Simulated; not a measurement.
# Rh4Ho4, PBEsol: a self-consistent calculation at fixed positions

Program: an electronic-structure code (development build), plane waves with its own PAW datasets. The cell is strained, with displaced atoms. It was generated, and needn't be a real material.

## Input

Lengths are in Å, energies in eV and positions fractional. Keys for the starting density, mixing and convergence are left out.

```yaml
crystal:
  lattice:
    - [3.419554, -0.040107, -3.459924]
    - [-0.028657, 6.924994, 0.051558]
    - [3.312105, 0.01145, 3.352475]
  atoms:
    - { symbol: Rh, position: [0.992306, 0.259086, 0.502565] }
    - { symbol: Rh, position: [0.005934, 0.758449, 0.502147] }
    - { symbol: Rh, position: [0.505204, 0.254393, 0.010017] }
    - { symbol: Rh, position: [0.506945, 0.756813, 0.988267] }
    - { symbol: Ho, position: [0.021298, 0.00406, 0.988962] }
    - { symbol: Ho, position: [0.991045, 0.503929, 0.015123] }
    - { symbol: Ho, position: [0.513267, 0.993854, 0.501488] }
    - { symbol: Ho, position: [0.492351, 0.498183, 0.504367] }
kpoints:
  mp_grid: { grid: [4, 3, 4], shift: [0.5, 0.5, 0.5] }
magnetization:
  spin_polarized: false
scf:
  occupations: { method: fermi_dirac }
  lower_state_search: "off"
hamiltonian:
  pseudopotentials: { kind: paw }
  xc: pbesol
basis:
  ecutwfc: 420
```

## Result

- Free energy: -70182.9963 eV per cell, -8772.8745 eV per atom (its zero depends on the PAW datasets)
- Energy extrapolated to zero smearing: -70181.6453 eV per cell
- Valence electrons: 152
- k-points at the start of the run: 24
- Spin: not polarised

Electrons near each atom are the smooth valence density's integral over a sphere (radii in Å: Rh 1.40, Ho 1.40). The spheres may overlap, only waves up to 11 Å⁻¹ are summed, and the values aren't ionic charges.

| Atom | Electrons |
|---|---|
| Rh 1 | 16.18 |
| Rh 2 | 16.19 |
| Rh 3 | 16.18 |
| Rh 4 | 16.19 |
| Ho 5 | 19.08 |
| Ho 6 | 19.08 |
| Ho 7 | 19.09 |
| Ho 8 | 19.08 |

Long-wave Fourier components of the smooth valence density, as its integral over the cell times exp(-iG·r), in electrons:

| h k l | d, Å | Re | Im |
|---|---|---|---|
| 0 1 0 | 6.924 | 0.16 | 0.49 |
| 1 0 0 | 4.864 | -0.11 | 0.51 |
| 0 0 1 | 4.712 | -0.17 | 0.76 |
| 1 -1 0 | 4.011 | -1.16 | -0.56 |
| 1 1 0 | 3.950 | 0.51 | -1.40 |
| 0 1 1 | 3.904 | -1.38 | 1.91 |
| 0 1 -1 | 3.887 | 1.94 | -2.83 |
| 0 2 0 | 3.462 | 11.7 | 4.34 |
| 1 0 -1 | 3.405 | 11.0 | -0.18 |
| 1 0 1 | 3.365 | 11.4 | -1.58 |
| 1 -1 -1 | 3.073 | 2.41 | -7.22 |
| 1 1 -1 | 3.038 | -2.89 | -6.33 |
| 1 -1 1 | 3.036 | -0.71 | -2.22 |
| 1 1 1 | 3.017 | 0.30 | -1.56 |

This state isn't known to be the ground state.
